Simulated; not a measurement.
# S6PdTa2, r2SCAN0: a self-consistent calculation at fixed positions

Program: an electronic-structure code (development build), plane waves with its own PAW datasets. The cell matches entry 4344384 of the Crystallography Open Database, at 1.019 times its volume per atom.

## Input

Lengths are in Å, energies in eV and positions fractional. Keys for the starting density, mixing and convergence are left out.

```yaml
crystal:
  lattice:
    - [0.0, 3.292992, 0.0]
    - [5.93131, -1.646496, 0.0]
    - [-1.582709, 1.646496, -9.043801]
  atoms:
    - { symbol: S, position: [0.01129, 0.78154, 0.75896] }
    - { symbol: S, position: [0.98871, 0.21846, 0.24104] }
    - { symbol: Pd, position: [0.0, 0.0, 0.0] }
    - { symbol: S, position: [0.78096, 0.68914, 0.12722] }
    - { symbol: S, position: [0.21904, 0.31086, 0.87278] }
    - { symbol: Ta, position: [0.31514, 0.92395, 0.29367] }
    - { symbol: Ta, position: [0.68486, 0.07605, 0.70633] }
    - { symbol: S, position: [0.34127, 0.22245, 0.53991] }
    - { symbol: S, position: [0.65873, 0.77755, 0.46009] }
kpoints:
  mp_grid: { grid: [4, 2, 1], shift: [0, 0, 0] }
magnetization:
  spin_polarized: false
scf:
  occupations: { method: fermi_dirac }
hamiltonian:
  pseudopotentials: { kind: paw }
  xc: r2scan0
basis:
  ecutwfc: 500
```

## Result

The hybrid ran on the mesh above. Its free energy and density were then corrected to a 6×3×2 mesh, by adding the change that an r2SCAN run showed between the two meshes.

- Free energy: -32307.1159 eV per cell, -3589.6795 eV per atom (its zero depends on the PAW datasets)
- Valence electrons: 80
- k-points at the start of the run: 6
- Spin: not polarised

Electrons near each atom are the smooth valence density's integral over a sphere (radii in Å: S 1.32, Pd 1.40, Ta 1.40). The spheres may overlap, only waves up to 11 Å⁻¹ are summed, and the values aren't ionic charges.

| Atom | Electrons |
|---|---|
| S 1 | 5.43 |
| S 2 | 5.43 |
| Pd 3 | 17.52 |
| S 4 | 5.45 |
| S 5 | 5.45 |
| Ta 6 | 11.13 |
| Ta 7 | 11.13 |
| S 8 | 5.45 |
| S 9 | 5.45 |

Long-wave Fourier components of the smooth valence density, as its integral over the cell times exp(-iG·r), in electrons:

| h k l | d, Å | Re | Im |
|---|---|---|---|
| 0 0 1 | 9.044 | 8.24 | 0.00 |
| 0 1 0 | 5.843 | 34.3 | 0.00 |
| 0 1 -1 | 5.346 | -1.45 | 0.00 |
| 0 1 1 | 4.562 | 14.3 | 0.00 |
| 0 0 2 | 4.522 | -2.17 | 0.00 |
| 0 1 -2 | 3.918 | 2.37 | 0.00 |
| 0 1 2 | 3.310 | -0.02 | 0.00 |
| 1 0 0 | 3.147 | 10.3 | 0.00 |
| 1 -1 1 | 3.147 | 10.3 | 0.00 |
| 1 0 1 | 3.097 | 11.1 | 0.00 |
| 1 -1 0 | 3.097 | 11.1 | 0.00 |
| 0 0 3 | 3.015 | 12.5 | 0.00 |
| 0 2 -1 | 2.932 | 5.20 | 0.00 |
| 0 2 0 | 2.921 | 5.82 | 0.00 |

This state isn't known to be the ground state.
